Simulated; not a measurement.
# Y2P2O8, a composed functional: a self-consistent calculation at fixed positions

Program: an electronic-structure code (development build), plane waves with its own PAW datasets. The cell matches entry 1530427 of the Crystallography Open Database, at 0.982 times its volume per atom.

## Input

Lengths are in Å, energies in eV and positions fractional. Keys for the starting density, mixing and convergence are left out.

```yaml
crystal:
  lattice:
    - [-3.42046459, 3.42046459, 2.99102398]
    - [3.42046459, -3.42046459, 2.99102398]
    - [3.42046459, 3.42046459, -2.99102398]
  atoms:
    - { symbol: "Y", position: [0.875, 0.125, 0.75] }
    - { symbol: "Y", position: [0.125, 0.875, 0.25] }
    - { symbol: P, position: [0.625, 0.375, 0.25] }
    - { symbol: P, position: [0.375, 0.625, 0.75] }
    - { symbol: O, position: [0.6398, 0.2147, 0.4251] }
    - { symbol: O, position: [0.2147, 0.2896, 0.5749] }
    - { symbol: O, position: [0.2896, 0.2147, 0.0749] }
    - { symbol: O, position: [0.2147, 0.6398, 0.9251] }
    - { symbol: O, position: [0.3602, 0.7853, 0.5749] }
    - { symbol: O, position: [0.7853, 0.3602, 0.0749] }
    - { symbol: O, position: [0.7104, 0.7853, 0.9251] }
    - { symbol: O, position: [0.7853, 0.7104, 0.4251] }
kpoints:
  mp_grid: { grid: [4, 4, 4], shift: [0.5, 0.5, 0.5] }
magnetization:
  spin_polarized: false
scf:
  occupations: { method: fermi_dirac, width: 0.0387 }
  lower_state_search: "off"
hamiltonian:
  pseudopotentials: { kind: paw }
  xc:
    exchange: { pbe: { weight: 1.0, kappa: 1.265, mu: 0.2538 } }
    correlation: pbe
basis:
  ecutwfc: 420
```

## Result

- Free energy: -13869.8432 eV per cell, -1155.8203 eV per atom (its zero depends on the PAW datasets)
- Energy extrapolated to zero smearing: -13869.8432 eV per cell
- Valence electrons: 80
- k-points at the start of the run: 11
- Spin: not polarised

Electrons near each atom are the smooth valence density's integral over a sphere (radii in Å: Y 1.40, P 1.39, O 0.95). The spheres may overlap, only waves up to 11 Å⁻¹ are summed, and the values aren't ionic charges.

| Atom | Electrons |
|---|---|
| Y 1 | 8.97 |
| Y 2 | 8.97 |
| P 3 | 9.93 |
| P 4 | 9.93 |
| O 5 | 5.97 |
| O 6 | 5.97 |
| O 7 | 5.97 |
| O 8 | 5.97 |
| O 9 | 5.97 |
| O 10 | 5.97 |
| O 11 | 5.97 |
| O 12 | 5.97 |

Long-wave Fourier components of the smooth valence density, as its integral over the cell times exp(-iG·r), in electrons:

| h k l | d, Å | Re | Im |
|---|---|---|---|
| 0 1 0 | 4.503 | 1.70 | 0.00 |
| 0 1 -1 | 4.503 | -1.70 | 0.00 |
| 1 0 0 | 4.503 | 1.70 | 0.00 |
| 1 0 -1 | 4.503 | 1.70 | 0.00 |
| 1 -1 1 | 3.421 | -23.9 | 0.00 |
| 1 -1 -1 | 3.421 | 23.9 | 0.00 |
| 0 1 1 | 2.724 | -4.74 | 0.00 |
| 0 1 -2 | 2.724 | 4.74 | 0.00 |
| 1 0 1 | 2.724 | 4.74 | 0.00 |
| 1 0 -2 | 2.724 | 4.74 | 0.00 |
| 1 -2 0 | 2.724 | 4.74 | 0.00 |
| 1 -2 1 | 2.724 | 4.74 | 0.00 |
| 2 -1 0 | 2.724 | 4.74 | 0.00 |
| 2 -1 -1 | 2.724 | -4.74 | 0.00 |

This state isn't known to be the ground state.
